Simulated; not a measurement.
# Bi4S4Br4, r2SCAN: a self-consistent calculation at fixed positions

Program: an electronic-structure code (development build), plane waves with its own PAW datasets. The cell is a known structure type with other elements put in, at an estimated volume, with no exact symmetry. It was generated, and needn't be a real material.

## Input

Lengths are in Å, energies in eV and positions fractional. Keys for the starting density, mixing and convergence are left out.

```yaml
crystal:
  lattice:
    - [7.89134044, -0.00089574, -0.08154188]
    - [-0.00108247, 9.97183232, -0.13084728]
    - [-0.04077144, -0.05409263, 3.95590927]
  atoms:
    - { symbol: Bi, position: [0.136229, 0.134803, 0.187181] }
    - { symbol: Bi, position: [0.874512, 0.869388, 0.7423] }
    - { symbol: Bi, position: [0.666912, 0.357818, 0.24897] }
    - { symbol: Bi, position: [0.360995, 0.607978, 0.806732] }
    - { symbol: S, position: [0.794472, 0.026205, 0.22972] }
    - { symbol: S, position: [0.215758, 0.973158, 0.729909] }
    - { symbol: S, position: [0.274843, 0.469733, 0.286108] }
    - { symbol: S, position: [0.702752, 0.540507, 0.718247] }
    - { symbol: Br, position: [0.499788, 0.82001, 0.224002] }
    - { symbol: Br, position: [0.51445, 0.19311, 0.745277] }
    - { symbol: Br, position: [0.977636, 0.675976, 0.223368] }
    - { symbol: Br, position: [0.013681, 0.315305, 0.742034] }
kpoints:
  mp_grid: { grid: [3, 2, 5], shift: [0.5, 0.0, 0.5] }
magnetization:
  spin_polarized: false
scf:
  occupations: { method: fermi_dirac }
  lower_state_search: "off"
hamiltonian:
  pseudopotentials: { kind: paw }
  xc: r2scan
basis:
  ecutwfc: 500
```

## Result

- Free energy: -64443.1985 eV per cell, -5370.2665 eV per atom (its zero depends on the PAW datasets)
- Energy extrapolated to zero smearing: -64443.1979 eV per cell
- Valence electrons: 112
- k-points at the start of the run: 16
- Spin: not polarised

Electrons near each atom are the smooth valence density's integral over a sphere (radii in Å: Bi 1.40, S 1.32, Br 1.40). The spheres may overlap, only waves up to 11 Å⁻¹ are summed, and the values aren't ionic charges.

| Atom | Electrons |
|---|---|
| Bi 1 | 12.71 |
| Bi 2 | 12.66 |
| Bi 3 | 12.60 |
| Bi 4 | 12.73 |
| S 5 | 5.32 |
| S 6 | 5.30 |
| S 7 | 5.38 |
| S 8 | 5.27 |
| Br 9 | 6.09 |
| Br 10 | 6.13 |
| Br 11 | 6.13 |
| Br 12 | 6.15 |

Long-wave Fourier components of the smooth valence density, as its integral over the cell times exp(-iG·r), in electrons:

| h k l | d, Å | Re | Im |
|---|---|---|---|
| 0 1 0 | 9.969 | -1.17 | -2.25 |
| 1 0 0 | 7.890 | 3.03 | 1.33 |
| 1 -1 0 | 6.189 | 17.1 | 0.84 |
| 1 1 0 | 6.185 | 16.5 | 0.43 |
| 0 2 0 | 4.985 | 0.63 | -0.21 |
| 1 -2 0 | 4.215 | 23.7 | -5.30 |
| 1 2 0 | 4.213 | -25.4 | -2.61 |
| 0 0 1 | 3.954 | 6.31 | 0.18 |
| 2 0 0 | 3.945 | -4.79 | 0.47 |
| 0 1 -1 | 3.710 | 15.6 | 0.65 |
| 2 -1 0 | 3.669 | 30.1 | -4.42 |
| 2 1 0 | 3.667 | -23.8 | 2.16 |
| 0 1 1 | 3.642 | -13.6 | -0.14 |
| 1 0 -1 | 3.565 | -1.95 | -3.60 |

This state isn't known to be the ground state.
